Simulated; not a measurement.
# S16Tl8Au4P4, BLYP: a self-consistent calculation at fixed positions

Program: an electronic-structure code (development build), plane waves with its own PAW datasets. The cell is strained, with displaced atoms. It was generated, and needn't be a real material.

## Input

Lengths are in Å, energies in eV and positions fractional. Keys for the starting density, mixing and convergence are left out.

```yaml
crystal:
  lattice:
    - [7.050628, -0.145348, -9.18102]
    - [0.042739, 6.90582, 0.138643]
    - [5.820762, 0.228134, 9.178915]
  atoms:
    - { symbol: S, position: [0.326025, 0.506972, 0.551734] }
    - { symbol: S, position: [0.832657, 0.487283, 0.058475] }
    - { symbol: S, position: [0.16898, 0.008083, 0.945996] }
    - { symbol: S, position: [0.668888, 0.999143, 0.443636] }
    - { symbol: S, position: [0.175542, 0.503181, 0.94511] }
    - { symbol: S, position: [0.674823, 0.501043, 0.447293] }
    - { symbol: S, position: [0.321803, 0.013609, 0.548545] }
    - { symbol: S, position: [0.830766, 0.016965, 0.05846] }
    - { symbol: Tl, position: [0.127309, 0.233953, 0.279932] }
    - { symbol: Tl, position: [0.636162, 0.263427, 0.789693] }
    - { symbol: Tl, position: [0.373042, 0.7568, 0.213564] }
    - { symbol: Tl, position: [0.854835, 0.758218, 0.712177] }
    - { symbol: S, position: [0.390178, 0.255793, 0.895226] }
    - { symbol: S, position: [0.896142, 0.247128, 0.412018] }
    - { symbol: S, position: [0.102935, 0.756185, 0.583077] }
    - { symbol: S, position: [0.610895, 0.745223, 0.098303] }
    - { symbol: Au, position: [0.990384, 0.511661, 0.988084] }
    - { symbol: Au, position: [0.504083, 0.499796, 0.501526] }
    - { symbol: Au, position: [0.000289, 0.004176, 0.004023] }
    - { symbol: Au, position: [0.495149, 0.991885, 0.497284] }
    - { symbol: P, position: [0.283857, 0.248837, 0.005241] }
    - { symbol: P, position: [0.780049, 0.258943, 0.503469] }
    - { symbol: P, position: [0.218413, 0.761679, 0.483791] }
    - { symbol: P, position: [0.717233, 0.760015, 0.995461] }
    - { symbol: Tl, position: [0.124287, 0.249579, 0.670289] }
    - { symbol: Tl, position: [0.630989, 0.242466, 0.178238] }
    - { symbol: Tl, position: [0.378352, 0.738266, 0.833074] }
    - { symbol: Tl, position: [0.862834, 0.750846, 0.333589] }
    - { symbol: S, position: [0.358544, 0.258196, 0.216694] }
    - { symbol: S, position: [0.864562, 0.249816, 0.69977] }
    - { symbol: S, position: [0.149866, 0.740871, 0.302763] }
    - { symbol: S, position: [0.649445, 0.747788, 0.793365] }
kpoints:
  mp_grid: { grid: [2, 3, 2], shift: [0.0, 0.0, 0.0] }
magnetization:
  spin_polarized: false
scf:
  occupations: { method: fermi_dirac }
  lower_state_search: "off"
hamiltonian:
  pseudopotentials: { kind: paw }
  xc: blyp
basis:
  ecutwfc: 420
```

## Result

- Free energy: -162035.3961 eV per cell, -5063.6061 eV per atom (its zero depends on the PAW datasets)
- Energy extrapolated to zero smearing: -162035.3942 eV per cell
- Valence electrons: 296
- k-points at the start of the run: 8
- Spin: not polarised

Electrons near each atom are the smooth valence density's integral over a sphere (radii in Å: S 1.32, Tl 1.40, Au 1.40, P 1.39). The spheres may overlap, only waves up to 11 Å⁻¹ are summed, and the values aren't ionic charges.

| Atom | Electrons |
|---|---|
| S 1 | 5.49 |
| S 2 | 5.46 |
| S 3 | 5.57 |
| S 4 | 5.49 |
| S 5 | 5.46 |
| S 6 | 5.63 |
| S 7 | 5.55 |
| S 8 | 5.50 |
| Tl 9 | 11.14 |
| Tl 10 | 11.13 |
| Tl 11 | 11.13 |
| Tl 12 | 11.16 |
| S 13 | 5.46 |
| S 14 | 5.55 |
| S 15 | 5.48 |
| S 16 | 5.55 |
| Au 17 | 17.97 |
| Au 18 | 17.96 |
| Au 19 | 18.02 |
| Au 20 | 17.98 |
| P 21 | 5.38 |
| P 22 | 5.71 |
| P 23 | 5.86 |
| P 24 | 5.36 |
| Tl 25 | 11.16 |
| Tl 26 | 11.15 |
| Tl 27 | 11.14 |
| Tl 28 | 11.15 |
| S 29 | 5.30 |
| S 30 | 5.45 |
| S 31 | 5.65 |
| S 32 | 5.40 |

Long-wave Fourier components of the smooth valence density, as the integral over the cell of the density times exp(-iG·r), in electrons:

| h k l | d, Å | Re | Im |
|---|---|---|---|
| 1 0 0 | 10.871 | -0.23 | 3.13 |
| 0 0 1 | 10.203 | -1.74 | -0.61 |
| 1 0 -1 | 9.174 | 47.7 | -0.78 |
| 0 1 0 | 6.901 | 0.65 | 0.42 |
| 1 0 1 | 6.421 | 43.3 | 1.90 |
| 1 -1 0 | 5.856 | 3.03 | 0.67 |
| 0 1 1 | 5.811 | -0.70 | -5.77 |
| 1 1 0 | 5.797 | 1.40 | -5.20 |
| 2 0 -1 | 5.672 | 1.47 | 1.33 |
| 1 -1 -1 | 5.626 | 7.90 | -1.23 |
| 0 1 -1 | 5.626 | -1.06 | 3.90 |
| 2 0 0 | 5.435 | 24.1 | 2.03 |
| 1 1 -1 | 5.410 | -6.11 | 2.50 |
| 1 0 -2 | 5.383 | 1.25 | 0.02 |

This state isn't known to be the ground state.
